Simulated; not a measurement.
# Rb2Au2Br4, PBE: a self-consistent calculation at fixed positions

Program: an electronic-structure code (development build), plane waves with its own PAW datasets. The cell is a known structure type with other elements put in, then strained and with its atoms displaced. It was generated, and needn't be a real material.

## Input

Lengths are in Å, energies in eV and positions fractional. Keys for the starting density, mixing and convergence are left out.

```yaml
crystal:
  lattice:
    - [-0.045342, 4.548426, 0.030533]
    - [9.862752, -2.372788, -0.022495]
    - [0.004321, -0.039687, -5.991448]
  atoms:
    - { symbol: Rb, position: [0.570153, 0.157901, 0.731841] }
    - { symbol: Rb, position: [0.409356, 0.829404, 0.261252] }
    - { symbol: Au, position: [0.192569, 0.404066, 0.268433] }
    - { symbol: Au, position: [0.748149, 0.598021, 0.745176] }
    - { symbol: Br, position: [0.939318, 0.85374, 0.732478] }
    - { symbol: Br, position: [0.058573, 0.147699, 0.257225] }
    - { symbol: Br, position: [0.222688, 0.43547, 0.768972] }
    - { symbol: Br, position: [0.807757, 0.564023, 0.249487] }
kpoints:
  mp_grid: { grid: [4, 2, 3], shift: [0.5, 0.5, 0.5] }
magnetization:
  spin_polarized: false
scf:
  occupations: { method: fermi_dirac }
  lower_state_search: "off"
hamiltonian:
  pseudopotentials: { kind: paw }
  xc: pbe
basis:
  ecutwfc: 420
```

## Result

- Free energy: -43972.4499 eV per cell, -5496.5562 eV per atom (its zero depends on the PAW datasets)
- Energy extrapolated to zero smearing: -43972.4496 eV per cell
- Valence electrons: 84
- k-points at the start of the run: 12
- Spin: not polarised

Electrons near each atom are the smooth valence density's integral over a sphere (radii in Å: Rb 1.40, Au 1.40, Br 1.40). The spheres may overlap, only waves up to 11 Å⁻¹ are summed, and the values aren't ionic charges.

| Atom | Electrons |
|---|---|
| Rb 1 | 7.43 |
| Rb 2 | 7.44 |
| Au 3 | 17.72 |
| Au 4 | 17.74 |
| Br 5 | 6.11 |
| Br 6 | 6.11 |
| Br 7 | 6.08 |
| Br 8 | 6.06 |

Long-wave Fourier components of the smooth valence density, as its integral over the cell times exp(-iG·r), in electrons:

| h k l | d, Å | Re | Im |
|---|---|---|---|
| 0 1 0 | 9.839 | -25.5 | 0.47 |
| 0 0 1 | 5.991 | -3.95 | -0.01 |
| 0 1 1 | 5.120 | -11.1 | 1.01 |
| 0 1 -1 | 5.114 | 11.5 | -0.06 |
| 0 2 0 | 4.919 | 8.98 | -0.59 |
| 1 -1 0 | 4.450 | 11.5 | 2.14 |
| 1 0 0 | 4.411 | 6.00 | 0.11 |
| 0 2 1 | 3.804 | 21.9 | -0.30 |
| 0 2 -1 | 3.800 | -21.4 | -1.27 |
| 1 -2 0 | 3.773 | -26.9 | -4.31 |
| 1 1 0 | 3.703 | -22.1 | -3.04 |
| 1 -1 -1 | 3.595 | -25.6 | -6.12 |
| 1 0 -1 | 3.574 | 26.0 | 6.38 |
| 1 -1 1 | 3.550 | 25.0 | 5.04 |

This state isn't known to be the ground state.
